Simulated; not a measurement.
# Pt6Lu2, a composed functional: a self-consistent calculation at fixed positions

Program: an electronic-structure code (development build), plane waves with its own PAW datasets. The cell is strained, with displaced atoms. It was generated, and needn't be a real material.

## Input

Lengths are in Å, energies in eV and positions fractional. Keys for the starting density, mixing and convergence are left out.

```yaml
crystal:
  lattice:
    - [4.031325, 0.004691, -4.180132]
    - [-0.09212, 4.125183, -0.096811]
    - [3.848645, -0.188931, 3.997453]
  atoms:
    - { symbol: Pt, position: [0.258401, 0.498975, 0.781293] }
    - { symbol: Pt, position: [0.70334, 0.539713, 0.273431] }
    - { symbol: Pt, position: [0.977012, 0.970704, 0.537948] }
    - { symbol: Pt, position: [0.512715, 0.998706, 0.946528] }
    - { symbol: Pt, position: [0.273316, 0.589559, 0.23147] }
    - { symbol: Pt, position: [0.728162, 0.433574, 0.744808] }
    - { symbol: Lu, position: [0.995086, 0.004431, 0.998814] }
    - { symbol: Lu, position: [0.486463, 0.007566, 0.501345] }
kpoints:
  mp_grid: { grid: [2, 3, 2], shift: [0, 0, 0] }
magnetization:
  spin_polarized: false
scf:
  occupations: { method: gaussian, width: 0.1097 }
hamiltonian:
  pseudopotentials: { kind: paw }
  xc:
    exchange: hjs_pbesol
    correlation: pbesol
    exx: { coeff: 0.237, omega: 0.167 }
basis:
  ecutwfc: 420
```

## Result

The hybrid ran on the mesh above. Its free energy and density were then corrected to a 3×5×3 mesh, by adding the change that a PBEsol run showed between the two meshes.

- Free energy: -103806.8609 eV per cell, -12975.8576 eV per atom (its zero depends on the PAW datasets)
- Valence electrons: 158
- k-points at the start of the run: 8
- Spin: not polarised

Electrons near each atom are the smooth valence density's integral over a sphere (radii in Å: Pt 1.40, Lu 1.40). The spheres may overlap, only waves up to 11 Å⁻¹ are summed, and the values aren't ionic charges.

| Atom | Electrons |
|---|---|
| Pt 1 | 17.23 |
| Pt 2 | 17.20 |
| Pt 3 | 17.14 |
| Pt 4 | 17.33 |
| Pt 5 | 17.31 |
| Pt 6 | 17.31 |
| Lu 7 | 23.16 |
| Lu 8 | 23.51 |

Long-wave Fourier components of the smooth valence density, as its integral over the cell times exp(-iG·r), in electrons:

| h k l | d, Å | Re | Im |
|---|---|---|---|
| 1 0 0 | 5.803 | -9.80 | 1.68 |
| 0 0 1 | 5.536 | 1.53 | 9.06 |
| 0 1 0 | 4.118 | 16.2 | 6.15 |
| 1 0 -1 | 4.082 | 15.7 | -7.12 |
| 1 0 1 | 3.934 | 12.8 | -3.04 |
| 0 1 -1 | 3.414 | -15.6 | -7.26 |
| 1 -1 0 | 3.359 | -1.22 | 0.40 |
| 1 1 0 | 3.358 | 14.6 | 3.00 |
| 0 1 1 | 3.204 | 11.7 | 4.58 |
| 1 1 -1 | 2.972 | 19.9 | 5.45 |
| 1 -1 1 | 2.914 | 12.6 | 4.87 |
| 2 0 0 | 2.902 | 14.5 | 0.62 |
| 1 -1 -1 | 2.831 | 12.1 | 13.4 |
| 1 1 1 | 2.780 | 9.92 | 0.57 |

This state isn't known to be the ground state.
